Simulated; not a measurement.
# STh, PBEsol: a self-consistent calculation at fixed positions

Program: an electronic-structure code (development build), plane waves with its own PAW datasets. The cell is a known structure type with other elements put in, then strained and with its atoms displaced. It was generated, and needn't be a real material.

## Input

Lengths are in Å, energies in eV and positions fractional. Keys for the starting density, mixing and convergence are left out.

```yaml
crystal:
  lattice:
    - [-0.000401, 2.895378, 2.972877]
    - [2.891855, 0.014088, 2.958388]
    - [2.88101, 2.870044, 0.024933]
  atoms:
    - { symbol: S, position: [0.574664, 0.482211, 0.474311] }
    - { symbol: Th, position: [0.061111, 0.004132, 0.926125] }
kpoints:
  mp_grid: { grid: [5, 5, 5], shift: [0.0, 0.0, 0.5] }
magnetization:
  spin_polarized: false
scf:
  occupations: { method: fermi_dirac, width: 0.1288 }
hamiltonian:
  pseudopotentials: { kind: paw }
  xc: pbesol
basis:
  ecutwfc: 420
```

## Result

- Free energy: -13944.6996 eV per cell, -6972.3498 eV per atom (its zero depends on the PAW datasets)
- Energy extrapolated to zero smearing: -13944.6556 eV per cell
- Valence electrons: 18
- k-points at the start of the run: 63
- Spin: not polarised

Electrons near each atom are the smooth valence density's integral over a sphere (radii in Å: S 1.32, Th 1.40). The spheres may overlap, only waves up to 11 Å⁻¹ are summed, and the values aren't ionic charges.

| Atom | Electrons |
|---|---|
| S 1 | 5.51 |
| Th 2 | 8.59 |

Long-wave Fourier components of the smooth valence density, as its integral over the cell times exp(-iG·r), in electrons:

| h k l | d, Å | Re | Im |
|---|---|---|---|
| 1 0 0 | 3.369 | 1.60 | -0.35 |
| 1 1 1 | 3.368 | 1.66 | 0.90 |
| 0 1 0 | 3.347 | 1.60 | -0.48 |
| 0 0 1 | 3.330 | 1.09 | 1.61 |
| 1 1 0 | 2.953 | 5.77 | -2.36 |
| 0 1 1 | 2.887 | 5.49 | 2.13 |
| 1 0 1 | 2.876 | 5.72 | -0.45 |
| 2 1 1 | 2.074 | 1.94 | -1.01 |
| 1 2 1 | 2.068 | 2.20 | -0.05 |
| 1 0 -1 | 2.061 | 1.58 | -1.47 |
| 0 1 -1 | 2.046 | 1.95 | -0.59 |
| 1 -1 0 | 2.041 | 1.82 | -0.90 |
| 1 1 2 | 2.033 | 1.87 | 0.51 |
| 2 2 1 | 1.780 | 0.15 | 0.06 |

This state isn't known to be the ground state.
